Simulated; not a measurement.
# Eu2Cl4, r2SCAN: a self-consistent calculation at fixed positions

Program: an electronic-structure code (development build), plane waves with its own PAW datasets. The cell is a known structure type with other elements put in, at an estimated volume. It was generated, and needn't be a real material.

## Input

Lengths are in Å, energies in eV and positions fractional. Keys for the starting density, mixing and convergence are left out.

```yaml
crystal:
  lattice:
    - [3.38516435, 3.38516435, 0.0]
    - [-3.38516435, 3.38516435, 0.0]
    - [0.0, 0.0, 6.7703287]
  atoms:
    - { symbol: Eu, position: [0.0, 0.0, 0.0], spin: 7.0 }
    - { symbol: Eu, position: [0.5, 0.5, 0.5], spin: 7.0 }
    - { symbol: Cl, position: [0.5, 0.0, 0.25] }
    - { symbol: Cl, position: [0.0, 0.5, 0.75] }
    - { symbol: Cl, position: [0.5, 0.0, 0.75] }
    - { symbol: Cl, position: [0.0, 0.5, 0.25] }
kpoints:
  mp_grid: { grid: [4, 4, 3], shift: [0.5, 0.5, 0.5] }
magnetization:
  spin_polarized: true
scf:
  occupations: { method: fermi_dirac }
hamiltonian:
  pseudopotentials: { kind: paw }
  xc: r2scan
basis:
  ecutwfc: 500
```

## Result

- Free energy: -21910.8673 eV per cell, -3651.8112 eV per atom (its zero depends on the PAW datasets)
- Energy extrapolated to zero smearing: -21910.8668 eV per cell
- Valence electrons: 62
- k-points at the start of the run: 6
- Spin: collinear
- Total spin moment of the cell: about 14.0 μB

Electrons near each atom are the smooth valence density's integral over a sphere (radii in Å: Eu 1.40, Cl 1.28). The spheres may overlap, only waves up to 11 Å⁻¹ are summed, and the values aren't ionic charges. The spin moments are the program's own, from other spheres that don't overlap.

| Atom | Electrons | Spin moment, μB |
|---|---|---|
| Eu 1 | 14.82 | 6.88 |
| Eu 2 | 14.82 | 6.88 |
| Cl 3 | 6.31 | -0.02 |
| Cl 4 | 6.31 | -0.02 |
| Cl 5 | 6.31 | -0.02 |
| Cl 6 | 6.31 | -0.02 |

Long-wave Fourier components of the smooth valence density, as the integral over the cell of the density times exp(-iG·r), in electrons:

| h k l | d, Å | Re | Im |
|---|---|---|---|
| 0 1 1 | 3.909 | 23.7 | 0.00 |
| 0 1 -1 | 3.909 | 23.7 | 0.00 |
| 1 0 1 | 3.909 | 23.7 | 0.00 |
| 1 0 -1 | 3.909 | 23.7 | 0.00 |
| 0 0 2 | 3.385 | 4.96 | 0.00 |
| 1 1 0 | 3.385 | 4.96 | 0.00 |
| 1 -1 0 | 3.385 | 4.96 | 0.00 |
| 0 2 0 | 2.394 | 25.1 | 0.00 |
| 1 1 2 | 2.394 | 25.1 | 0.00 |
| 1 1 -2 | 2.394 | 25.1 | 0.00 |
| 1 -1 2 | 2.394 | 25.1 | 0.00 |
| 1 -1 -2 | 2.394 | 25.1 | 0.00 |
| 2 0 0 | 2.394 | 25.1 | 0.00 |
| 0 1 3 | 2.041 | 12.6 | 0.00 |

This state isn't known to be the ground state.
